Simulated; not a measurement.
# Pb2CoClY6, PBEsol +U: a self-consistent calculation at fixed positions

Program: an electronic-structure code (development build), plane waves with its own PAW datasets. The cell is a known structure type with other elements put in, at an estimated volume. It was generated, and needn't be a real material.

## Input

Lengths are in Å, energies in eV and positions fractional. Keys for the starting density, mixing and convergence are left out.

```yaml
crystal:
  lattice:
    - [-3.40724455, 3.40724455, 4.81712421]
    - [3.40724455, -3.40724455, 4.81712421]
    - [3.40724455, 3.40724455, -4.81712421]
  atoms:
    - { symbol: Pb, position: [0.25, 0.75, 0.5] }
    - { symbol: Pb, position: [0.75, 0.25, 0.5] }
    - { symbol: Co, position: [0.0, 0.0, 0.0] }
    - { symbol: Cl, position: [0.5, 0.5, 0.0] }
    - { symbol: "Y", position: [0.26145, 0.26145, 0.5229] }
    - { symbol: "Y", position: [0.26145, 0.73855, 0.0] }
    - { symbol: "Y", position: [0.73855, 0.73855, 0.4771] }
    - { symbol: "Y", position: [0.73855, 0.26145, 0.0] }
    - { symbol: "Y", position: [0.2596, 0.2596, 0.0] }
    - { symbol: "Y", position: [0.7404, 0.7404, 0.0] }
kpoints:
  mp_grid: { grid: [3, 3, 4], shift: [0.5, 0.5, 0.5] }
magnetization:
  spin_polarized: false
scf:
  occupations: { method: fermi_dirac, width: 0.1258 }
hamiltonian:
  pseudopotentials: { kind: paw }
  xc: pbesol
  hubbard: { projectors: atomic, sites: [{ species: Co, l: d, u_eff: 1.1 }] }
basis:
  ecutwfc: 420
```

## Result

- Free energy: -52435.2804 eV per cell, -5243.5280 eV per atom (its zero depends on the PAW datasets)
- Energy extrapolated to zero smearing: -52435.1103 eV per cell
- Valence electrons: 118
- k-points at the start of the run: 12
- Spin: not polarised

Electrons near each atom are the smooth valence density's integral over a sphere (radii in Å: Pb 1.40, Co 1.39, Cl 1.28, Y 1.40). The spheres may overlap, only waves up to 11 Å⁻¹ are summed, and the values aren't ionic charges.

| Atom | Electrons |
|---|---|
| Pb 1 | 12.16 |
| Pb 2 | 12.16 |
| Co 3 | 17.22 |
| Cl 4 | 7.27 |
| Y 5 | 9.27 |
| Y 6 | 9.27 |
| Y 7 | 9.27 |
| Y 8 | 9.27 |
| Y 9 | 9.26 |
| Y 10 | 9.26 |

Eigenvalues of the Hubbard occupation matrices (for one spin):

- Co 3 3d: 0.81 0.81 0.81 0.93 0.93

Long-wave Fourier components of the smooth valence density, as its integral over the cell times exp(-iG·r), in electrons:

| h k l | d, Å | Re | Im |
|---|---|---|---|
| 0 1 0 | 5.563 | 6.39 | 0.00 |
| 0 1 -1 | 5.563 | 6.39 | 0.00 |
| 1 0 0 | 5.563 | 6.39 | 0.00 |
| 1 0 -1 | 5.563 | 6.39 | 0.00 |
| 0 0 1 | 4.819 | 15.0 | 0.00 |
| 1 -1 0 | 4.819 | 15.0 | 0.00 |
| 1 1 -1 | 4.817 | 15.0 | 0.00 |
| 1 -1 1 | 3.407 | 22.9 | 0.00 |
| 1 -1 -1 | 3.407 | 22.9 | 0.00 |
| 0 2 -1 | 3.407 | 22.8 | 0.00 |
| 1 1 -2 | 3.407 | 22.8 | 0.00 |
| 2 0 -1 | 3.407 | 22.8 | 0.00 |
| 1 1 0 | 3.407 | 22.8 | 0.00 |
| 0 1 1 | 2.906 | 9.99 | 0.00 |

This state isn't known to be the ground state.
